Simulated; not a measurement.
# NdB6, PBE: a self-consistent calculation at fixed positions

Program: an electronic-structure code (development build), plane waves with its own PAW datasets. The cell is strained, with displaced atoms. It was generated, and needn't be a real material.

## Input

Lengths are in Å, energies in eV and positions fractional. Keys for the starting density, mixing and convergence are left out.

```yaml
crystal:
  lattice:
    - [4.070605, -0.055772, 0.007652]
    - [-0.055772, 3.989528, -0.076096]
    - [0.007652, -0.076096, 4.137297]
  atoms:
    - { symbol: Nd, position: [0.004181, 0.009922, 0.012966] }
    - { symbol: B, position: [0.251622, 0.488248, 0.480136] }
    - { symbol: B, position: [0.533252, 0.229196, 0.507905] }
    - { symbol: B, position: [0.785508, 0.446039, 0.491962] }
    - { symbol: B, position: [0.50318, 0.807207, 0.490654] }
    - { symbol: B, position: [0.528414, 0.543221, 0.13745] }
    - { symbol: B, position: [0.515752, 0.521353, 0.781026] }
kpoints:
  mp_grid: { grid: [5, 5, 4], shift: [0.0, 0.0, 0.5] }
magnetization:
  spin_polarized: true
scf:
  occupations: { method: fermi_dirac }
hamiltonian:
  pseudopotentials: { kind: paw }
  xc: pbe
basis:
  ecutwfc: 420
```

## Result

- Free energy: -8266.0936 eV per cell, -1180.8705 eV per atom (its zero depends on the PAW datasets)
- Energy extrapolated to zero smearing: -8266.0238 eV per cell
- Valence electrons: 32
- k-points at the start of the run: 50
- Spin: collinear
- Total spin moment of the cell: about 3.4 μB

Electrons near each atom are the smooth valence density's integral over a sphere (radii in Å: Nd 1.40, B 1.15). The spheres may overlap, only waves up to 11 Å⁻¹ are summed, and the values aren't ionic charges. The spin moments are the program's own, from other spheres that don't overlap.

| Atom | Electrons | Spin moment, μB |
|---|---|---|
| Nd 1 | 11.57 | 3.22 |
| B 2 | 3.79 | -0.01 |
| B 3 | 4.31 | 0.00 |
| B 4 | 3.92 | 0.00 |
| B 5 | 3.67 | 0.00 |
| B 6 | 3.54 | 0.00 |
| B 7 | 4.19 | 0.00 |

Long-wave Fourier components of the smooth valence density, as the integral over the cell of the density times exp(-iG·r), in electrons:

| h k l | d, Å | Re | Im |
|---|---|---|---|
| 0 0 1 | 4.135 | 2.52 | -0.65 |
| 1 0 0 | 4.069 | 1.35 | 0.76 |
| 0 1 0 | 3.986 | 1.99 | -0.72 |
| 0 1 -1 | 2.925 | 7.07 | 1.36 |
| 1 0 1 | 2.905 | 7.54 | -1.20 |
| 1 0 -1 | 2.896 | 7.67 | 0.63 |
| 1 -1 0 | 2.888 | 7.46 | 0.60 |
| 0 1 1 | 2.818 | 6.98 | -0.06 |
| 1 1 0 | 2.809 | 8.14 | -1.27 |
| 1 -1 1 | 2.401 | 7.00 | 0.11 |
| 1 1 -1 | 2.350 | 5.56 | -0.81 |
| 1 -1 -1 | 2.336 | 6.14 | 0.24 |
| 1 1 1 | 2.298 | 5.00 | -0.82 |
| 0 0 2 | 2.067 | 5.40 | -0.70 |

This state isn't known to be the ground state. An open f shell has many self-consistent states, and a run often ends in a higher one.
